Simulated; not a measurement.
# LuFe2O4, PBE +U: a self-consistent calculation at fixed positions

Program: an electronic-structure code (development build), plane waves with its own PAW datasets. The cell matches entry 9007824 of the Crystallography Open Database, at 1.038 times its volume per atom.

## Input

Lengths are in Å, energies in eV and positions fractional. Keys for the starting density, mixing and convergence are left out.

```yaml
crystal:
  lattice:
    - [1.74154728, 1.00548718, 8.5307471]
    - [-1.74154728, 1.00548718, 8.5307471]
    - [0.0, -2.01096423, 8.5307471]
  atoms:
    - { symbol: Lu, position: [0.0, 0.0, 0.0] }
    - { symbol: Fe, position: [0.21518, 0.21518, 0.21518], spin: 4.0 }
    - { symbol: Fe, position: [0.78482, 0.78482, 0.78482], spin: -4.0 }
    - { symbol: O, position: [0.1281, 0.1281, 0.1281] }
    - { symbol: O, position: [0.8719, 0.8719, 0.8719] }
    - { symbol: O, position: [0.2926, 0.2926, 0.2926] }
    - { symbol: O, position: [0.7074, 0.7074, 0.7074] }
kpoints:
  mp_grid: { grid: [6, 6, 6], shift: [0.0, 0.0, 0.0] }
magnetization:
  spin_polarized: true
scf:
  occupations: { method: tetrahedron }
hamiltonian:
  pseudopotentials: { kind: paw }
  xc: pbe
  hubbard:
    projectors: all-electron-ortho-atomic
    sites: [{ species: Fe, l: d, u: 5.25, j: 0.89 }]
basis:
  ecutwfc: 420
```

## Result

- Free energy: -25963.7409 eV per cell, -3709.1058 eV per atom (its zero depends on the PAW datasets)
- Valence electrons: 81
- k-points at the start of the run: 112 (the crystal's symmetry wasn't imposed)
- Spin: collinear
- Total spin moment of the cell: about 0.0 μB

Electrons near each atom are the smooth valence density's integral over a sphere (radii in Å: Lu 1.40, Fe 1.40, O 0.95). The spheres may overlap, only waves up to 11 Å⁻¹ are summed, and the values aren't ionic charges. The spin moments are the program's own, from other spheres that don't overlap.

| Atom | Electrons | Spin moment, μB |
|---|---|---|
| Lu 1 | 23.04 | 0.00 |
| Fe 2 | 15.52 | 3.62 |
| Fe 3 | 15.52 | -3.62 |
| O 4 | 5.70 | -0.19 |
| O 5 | 5.70 | 0.19 |
| O 6 | 5.75 | 0.07 |
| O 7 | 5.75 | -0.07 |

Long-wave Fourier components of the smooth valence density, as its integral over the cell times exp(-iG·r), in electrons:

| h k l | d, Å | Re | Im |
|---|---|---|---|
| 1 1 1 | 8.531 | 4.76 | 0.00 |
| 2 2 2 | 4.265 | 15.1 | 0.00 |
| 0 0 1 | 2.996 | 25.9 | 0.00 |
| 0 1 0 | 2.996 | 26.0 | 0.00 |
| 1 0 0 | 2.996 | 26.0 | 0.00 |
| 1 1 0 | 2.936 | -11.2 | 0.00 |
| 0 1 1 | 2.936 | -11.2 | 0.00 |
| 1 0 1 | 2.936 | -11.2 | 0.00 |
| 3 3 3 | 2.844 | 36.0 | 0.00 |
| 1 1 2 | 2.728 | 25.5 | 0.00 |
| 1 2 1 | 2.728 | 25.5 | 0.00 |
| 2 1 1 | 2.728 | 25.5 | 0.00 |
| 2 2 1 | 2.599 | 20.9 | 0.00 |
| 1 2 2 | 2.599 | 20.9 | 0.00 |

This state isn't known to be the ground state.
